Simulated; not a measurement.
# O4IPrBi2, r2SCAN: a self-consistent calculation at fixed positions

Program: an electronic-structure code (development build), plane waves with its own PAW datasets. The cell is a slab in vacuum. It was generated, and needn't be a real material.

## Input

Lengths are in Å, energies in eV and positions fractional. Keys for the starting density, mixing and convergence are left out.

```yaml
crystal:
  lattice:
    - [4.070152, 0.0, 0.0]
    - [-0.022623, 10.663513, 0.0]
    - [0.0, 0.0, 15.386735]
  atoms:
    - { symbol: O, position: [0.020129, 0.925426, 0.100751] }
    - { symbol: O, position: [0.439652, 0.006348, 0.227005] }
    - { symbol: O, position: [0.956204, 0.172791, 0.033657] }
    - { symbol: O, position: [0.485651, 0.250213, 0.147964] }
    - { symbol: I, position: [0.998919, 0.529114, 0.082107] }
    - { symbol: Pr, position: [0.960389, 0.113351, 0.185684] }
    - { symbol: Bi, position: [0.49562, 0.83533, 0.130671] }
    - { symbol: Bi, position: [0.519092, 0.419209, 0.24436] }
kpoints:
  mp_grid: { grid: [5, 2, 1], shift: [0.5, 0.5, 0.0] }
magnetization:
  spin_polarized: true
scf:
  occupations: { method: fermi_dirac }
hamiltonian:
  pseudopotentials: { kind: paw }
  xc: r2scan
basis:
  ecutwfc: 500
```

## Result

- Free energy: -41569.5214 eV per cell, -5196.1902 eV per atom (its zero depends on the PAW datasets)
- Energy extrapolated to zero smearing: -41569.4483 eV per cell
- Valence electrons: 84
- k-points at the start of the run: 5
- Spin: collinear
- Total spin moment of the cell: about 0.7 μB

Electrons near each atom are the smooth valence density's integral over a sphere (radii in Å: O 0.95, I 1.40, Pr 1.40, Bi 1.40). The spheres may overlap, only waves up to 11 Å⁻¹ are summed, and the values aren't ionic charges. The spin moments are the program's own, from other spheres that don't overlap.

| Atom | Electrons | Spin moment, μB |
|---|---|---|
| O 1 | 5.59 | -0.03 |
| O 2 | 5.59 | -0.04 |
| O 3 | 5.24 | -1.26 |
| O 4 | 5.47 | -0.14 |
| I 5 | 15.00 | 0.01 |
| Pr 6 | 10.32 | 1.82 |
| Bi 7 | 12.54 | 0.02 |
| Bi 8 | 12.58 | 0.02 |

Long-wave Fourier components of the smooth valence density, as the integral over the cell of the density times exp(-iG·r), in electrons:

| h k l | d, Å | Re | Im |
|---|---|---|---|
| 0 0 1 | 15.387 | 45.0 | -60.1 |
| 0 1 0 | 10.664 | 1.93 | -8.50 |
| 0 1 1 | 8.764 | -6.14 | -2.32 |
| 0 1 -1 | 8.764 | 9.79 | 3.52 |
| 0 0 2 | 7.693 | -14.0 | -50.6 |
| 0 1 2 | 6.239 | -1.39 | 3.18 |
| 0 1 -2 | 6.239 | -6.48 | 15.3 |
| 0 2 0 | 5.332 | 15.5 | 5.38 |
| 0 0 3 | 5.129 | -23.5 | -11.6 |
| 0 2 1 | 5.038 | 13.0 | -13.9 |
| 0 2 -1 | 5.038 | -2.31 | 10.4 |
| 0 1 3 | 4.622 | 2.03 | 0.52 |
| 0 1 -3 | 4.622 | -25.1 | -2.19 |
| 0 2 2 | 4.382 | -3.39 | -13.6 |

This state isn't known to be the ground state. An open f shell has many self-consistent states, and a run often ends in a higher one.
